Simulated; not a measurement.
# Cs2NaVCl6, revPBE: a self-consistent calculation at fixed positions

Program: an electronic-structure code (development build), plane waves with its own PAW datasets. The cell matches entry 4514492 of the Crystallography Open Database, at 0.999 times its volume per atom.

## Input

Lengths are in Å, energies in eV and positions fractional. Keys for the starting density, mixing and convergence are left out.

```yaml
crystal:
  lattice:
    - [0.0, 5.172355, 5.172355]
    - [5.172355, 0.0, 5.172355]
    - [5.172355, 5.172355, 0.0]
  atoms:
    - { symbol: Cs, position: [0.25, 0.25, 0.25] }
    - { symbol: Cs, position: [0.75, 0.75, 0.75] }
    - { symbol: Na, position: [0.5, 0.5, 0.5] }
    - { symbol: V, position: [0.0, 0.0, 0.0] }
    - { symbol: Cl, position: [0.23135, 0.76865, 0.76865] }
    - { symbol: Cl, position: [0.76865, 0.23135, 0.76865] }
    - { symbol: Cl, position: [0.76865, 0.23135, 0.23135] }
    - { symbol: Cl, position: [0.23135, 0.76865, 0.23135] }
    - { symbol: Cl, position: [0.76865, 0.76865, 0.23135] }
    - { symbol: Cl, position: [0.23135, 0.23135, 0.76865] }
kpoints:
  mp_grid: { grid: [3, 3, 3], shift: [0.0, 0.0, 0.0] }
magnetization:
  spin_polarized: false
scf:
  occupations: { method: fermi_dirac, width: 0.0888 }
  lower_state_search: "off"
hamiltonian:
  pseudopotentials: { kind: paw }
  xc: revpbe
basis:
  ecutwfc: 420
```

## Result

- Free energy: -22268.4563 eV per cell, -2226.8456 eV per atom (its zero depends on the PAW datasets)
- Energy extrapolated to zero smearing: -22268.2974 eV per cell
- Valence electrons: 82
- k-points at the start of the run: 4
- Spin: not polarised

Electrons near each atom are the smooth valence density's integral over a sphere (radii in Å: Cs 1.40, Na 1.40, V 1.40, Cl 1.28). The spheres may overlap, only waves up to 11 Å⁻¹ are summed, and the values aren't ionic charges.

| Atom | Electrons |
|---|---|
| Cs 1 | 6.70 |
| Cs 2 | 6.70 |
| Na 3 | 8.24 |
| V 4 | 12.09 |
| Cl 5 | 6.26 |
| Cl 6 | 6.26 |
| Cl 7 | 6.26 |
| Cl 8 | 6.26 |
| Cl 9 | 6.26 |
| Cl 10 | 6.26 |

Long-wave Fourier components of the smooth valence density, as its integral over the cell times exp(-iG·r), in electrons:

| h k l | d, Å | Re | Im |
|---|---|---|---|
| 0 0 1 | 5.973 | 7.41 | 0.00 |
| 0 1 0 | 5.973 | 7.41 | 0.00 |
| 1 0 0 | 5.973 | 7.41 | 0.00 |
| 1 1 1 | 5.973 | 7.41 | 0.00 |
| 0 1 1 | 5.172 | 18.2 | 0.00 |
| 1 0 1 | 5.172 | 18.2 | 0.00 |
| 1 1 0 | 5.172 | 18.2 | 0.00 |
| 0 1 -1 | 3.657 | 16.2 | 0.00 |
| 1 0 -1 | 3.657 | 16.2 | 0.00 |
| 1 1 2 | 3.657 | 16.2 | 0.00 |
| 1 2 1 | 3.657 | 16.2 | 0.00 |
| 1 -1 0 | 3.657 | 16.2 | 0.00 |
| 2 1 1 | 3.657 | 16.2 | 0.00 |
| 0 1 2 | 3.119 | 0.87 | 0.00 |

This state isn't known to be the ground state.
